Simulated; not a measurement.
# Ag4Hg2S4, HSE06: a self-consistent calculation at fixed positions

Program: an electronic-structure code (development build), plane waves with its own PAW datasets. The cell matches entry 9009717 of the Crystallography Open Database, at 1.031 times its volume per atom.

## Input

Lengths are in Å, energies in eV and positions fractional. Keys for the starting density, mixing and convergence are left out.

```yaml
crystal:
  lattice:
    - [4.080586, 0.0, 0.0]
    - [0.0, 8.086619, 0.0]
    - [-1.957083, 0.0, 6.353718]
  atoms:
    - { symbol: Ag, position: [0.6297, 0.1511, 0.4081] }
    - { symbol: Ag, position: [0.3703, 0.6511, 0.0919] }
    - { symbol: Ag, position: [0.3703, 0.8489, 0.5919] }
    - { symbol: Ag, position: [0.6297, 0.3489, 0.9081] }
    - { symbol: Hg, position: [0.0, 0.0, 0.0] }
    - { symbol: Hg, position: [0.0, 0.5, 0.5] }
    - { symbol: S, position: [0.2014, 0.3705, 0.2338] }
    - { symbol: S, position: [0.7986, 0.8705, 0.2662] }
    - { symbol: S, position: [0.7986, 0.6295, 0.7662] }
    - { symbol: S, position: [0.2014, 0.1295, 0.7338] }
kpoints:
  mp_grid: { grid: [3, 1, 2], shift: [0, 0, 0] }
magnetization:
  spin_polarized: false
scf:
  occupations: { method: fermi_dirac }
hamiltonian:
  pseudopotentials: { kind: paw }
  xc: hse06
basis:
  ecutwfc: 420
```

## Result

The hybrid ran on the mesh above. Its free energy and density were then corrected to a 5×3×3 mesh, by adding the change that a PBE run showed between the two meshes.

- Free energy: -61620.2807 eV per cell, -6162.0281 eV per atom (its zero depends on the PAW datasets)
- Valence electrons: 140
- k-points at the start of the run: 4
- Spin: not polarised

Electrons near each atom are the smooth valence density's integral over a sphere (radii in Å: Ag 1.40, Hg 1.40, S 1.32). The spheres may overlap, only waves up to 11 Å⁻¹ are summed, and the values aren't ionic charges.

| Atom | Electrons |
|---|---|
| Ag 1 | 17.98 |
| Ag 2 | 17.98 |
| Ag 3 | 17.98 |
| Ag 4 | 17.98 |
| Hg 5 | 18.61 |
| Hg 6 | 18.61 |
| S 7 | 5.34 |
| S 8 | 5.34 |
| S 9 | 5.34 |
| S 10 | 5.34 |

Long-wave Fourier components of the smooth valence density, as its integral over the cell times exp(-iG·r), in electrons:

| h k l | d, Å | Re | Im |
|---|---|---|---|
| 0 1 1 | 4.996 | 0.28 | 0.00 |
| 0 1 -1 | 4.996 | 0.28 | 0.00 |
| 0 2 0 | 4.043 | 10.1 | 0.00 |
| 1 0 0 | 3.900 | -6.26 | 0.00 |
| 1 1 0 | 3.513 | 24.0 | 0.00 |
| 1 -1 0 | 3.513 | -24.0 | 0.00 |
| 1 1 -1 | 3.491 | 24.7 | 0.00 |
| 1 -1 -1 | 3.491 | 24.7 | 0.00 |
| 0 2 1 | 3.411 | -15.8 | 0.00 |
| 0 2 -1 | 3.411 | 15.8 | 0.00 |
| 0 0 2 | 3.177 | 36.0 | 0.00 |
| 0 1 2 | 2.957 | 35.8 | 0.00 |
| 0 1 -2 | 2.957 | -35.8 | 0.00 |
| 1 0 -2 | 2.920 | 42.7 | 0.00 |

This state isn't known to be the ground state.
